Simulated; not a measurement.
# Be4Se4, a composed functional: a self-consistent calculation at fixed positions

Program: an electronic-structure code (development build), plane waves with its own PAW datasets. The cell is a crystal's, with a point defect. It was generated, and needn't be a real material.

## Input

Lengths are in Å, energies in eV and positions fractional. Keys for the starting density, mixing and convergence are left out.

```yaml
crystal:
  lattice:
    - [-5.151284, -0.084352, 0.078135]
    - [-0.078135, -0.146184, 5.053221]
    - [2.620927, 5.194538, 2.341359]
  atoms:
    - { symbol: Be, position: [0.000926, 0.005535, 0.999559] }
    - { symbol: Be, position: [0.541769, 0.503252, 0.013848] }
    - { symbol: Se, position: [0.758383, 0.749336, 0.501867] }
    - { symbol: Be, position: [0.258782, 0.239431, 0.495304] }
    - { symbol: Se, position: [0.863401, 0.145528, 0.246955] }
    - { symbol: Se, position: [0.371031, 0.625578, 0.257483] }
    - { symbol: Be, position: [0.642153, 0.884547, 0.741342] }
    - { symbol: Se, position: [0.098407, 0.390704, 0.732102] }
kpoints:
  mp_grid: { grid: [4, 4, 4], shift: [0.0, 0.0, 0.5] }
magnetization:
  spin_polarized: false
scf:
  occupations: { method: gaussian, width: 0.0106 }
  lower_state_search: "off"
hamiltonian:
  pseudopotentials: { kind: paw }
  xc: { exchange: { rpw86: 0.34, slater: 0.66 }, correlation: pbe }
basis:
  ecutwfc: 420
```

## Result

- Free energy: -21943.7399 eV per cell, -2742.9675 eV per atom (its zero depends on the PAW datasets)
- Energy extrapolated to zero smearing: -21943.7399 eV per cell
- Valence electrons: 72
- k-points at the start of the run: 32
- Spin: not polarised

Electrons near each atom are the smooth valence density's integral over a sphere (radii in Å: Be 1.31, Se 1.40). The spheres may overlap, only waves up to 11 Å⁻¹ are summed, and the values aren't ionic charges.

| Atom | Electrons |
|---|---|
| Be 1 | 1.95 |
| Be 2 | 2.02 |
| Se 3 | 15.74 |
| Be 4 | 2.02 |
| Se 5 | 15.36 |
| Se 6 | 15.30 |
| Be 7 | 1.96 |
| Se 8 | 15.42 |

Long-wave Fourier components of the smooth valence density, as its integral over the cell times exp(-iG·r), in electrons:

| h k l | d, Å | Re | Im |
|---|---|---|---|
| 0 0 1 | 5.217 | -14.4 | -12.4 |
| 1 0 -1 | 4.675 | -8.11 | -20.8 |
| 0 1 0 | 4.646 | -10.5 | 3.32 |
| 1 0 0 | 4.560 | 10.3 | 6.04 |
| 0 1 1 | 4.446 | 7.80 | -19.5 |
| 1 1 0 | 3.657 | 0.00 | -0.77 |
| 1 -1 -1 | 3.552 | -22.1 | -0.79 |
| 1 1 -1 | 3.087 | 13.5 | 33.2 |
| 1 -1 0 | 2.961 | 6.84 | 31.4 |
| 0 1 -1 | 2.942 | -3.96 | -3.18 |
| 1 0 -2 | 2.925 | -7.21 | 18.2 |
| 1 -1 -2 | 2.912 | 15.4 | -32.6 |
| 1 1 1 | 2.910 | 13.1 | -33.0 |
| 1 0 1 | 2.841 | 5.00 | 0.01 |

This state isn't known to be the ground state.
